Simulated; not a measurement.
# Zn2Br4, a composed functional: a self-consistent calculation at fixed positions

Program: an electronic-structure code (development build), plane waves with its own PAW datasets. The cell is strained, with displaced atoms. It was generated, and needn't be a real material.

## Input

Lengths are in Å, energies in eV and positions fractional. Keys for the starting density, mixing and convergence are left out.

```yaml
crystal:
  lattice:
    - [5.773083, 3.391103, -0.035958]
    - [-1.951931, 3.438856, 0.075807]
    - [-0.075218, -2.19658, 5.96389]
  atoms:
    - { symbol: Zn, position: [0.993345, 0.018952, 0.023315] }
    - { symbol: Zn, position: [0.472975, 0.564397, 0.003883] }
    - { symbol: Br, position: [0.133102, 0.390739, 0.767099] }
    - { symbol: Br, position: [0.611334, 0.854592, 0.774571] }
    - { symbol: Br, position: [0.403647, 0.145011, 0.269374] }
    - { symbol: Br, position: [0.868098, 0.662044, 0.2405] }
kpoints:
  mp_grid: { grid: [3, 5, 3], shift: [0.0, 0.0, 0.5] }
magnetization:
  spin_polarized: false
scf:
  occupations: { method: gaussian, width: 0.0193 }
  lower_state_search: "off"
hamiltonian:
  pseudopotentials: { kind: paw }
  xc: { exchange: { rpbe: 0.56, pbe: 0.44 }, correlation: pbe }
basis:
  ecutwfc: 420
```

## Result

- Free energy: -17795.3432 eV per cell, -2965.8905 eV per atom (its zero depends on the PAW datasets)
- Energy extrapolated to zero smearing: -17795.3432 eV per cell
- Valence electrons: 52
- k-points at the start of the run: 23
- Spin: not polarised

Electrons near each atom are the smooth valence density's integral over a sphere (radii in Å: Zn 1.40, Br 1.40). The spheres may overlap, only waves up to 11 Å⁻¹ are summed, and the values aren't ionic charges.

| Atom | Electrons |
|---|---|
| Zn 1 | 10.89 |
| Zn 2 | 11.12 |
| Br 3 | 6.08 |
| Br 4 | 6.12 |
| Br 5 | 6.07 |
| Br 6 | 6.09 |

Long-wave Fourier components of the smooth valence density, as its integral over the cell times exp(-iG·r), in electrons:

| h k l | d, Å | Re | Im |
|---|---|---|---|
| 1 0 0 | 6.568 | -1.31 | -0.97 |
| 0 0 1 | 5.992 | 22.3 | -1.85 |
| 1 0 -1 | 4.928 | -0.88 | 0.37 |
| 1 0 1 | 4.053 | 1.56 | -1.59 |
| 0 1 0 | 3.797 | 0.39 | 3.50 |
| 0 1 -1 | 3.709 | 0.63 | 5.48 |
| 1 1 -1 | 3.348 | 14.8 | -1.30 |
| 1 -1 0 | 3.346 | 16.8 | 6.31 |
| 2 0 0 | 3.284 | 18.0 | 3.48 |
| 1 1 0 | 3.232 | 4.31 | -1.30 |
| 2 0 -1 | 3.148 | 4.13 | 4.68 |
| 1 -1 1 | 3.124 | 3.81 | 4.95 |
| 0 0 2 | 2.996 | 5.39 | -1.01 |
| 1 0 -2 | 2.950 | -0.24 | 1.77 |

This state isn't known to be the ground state.
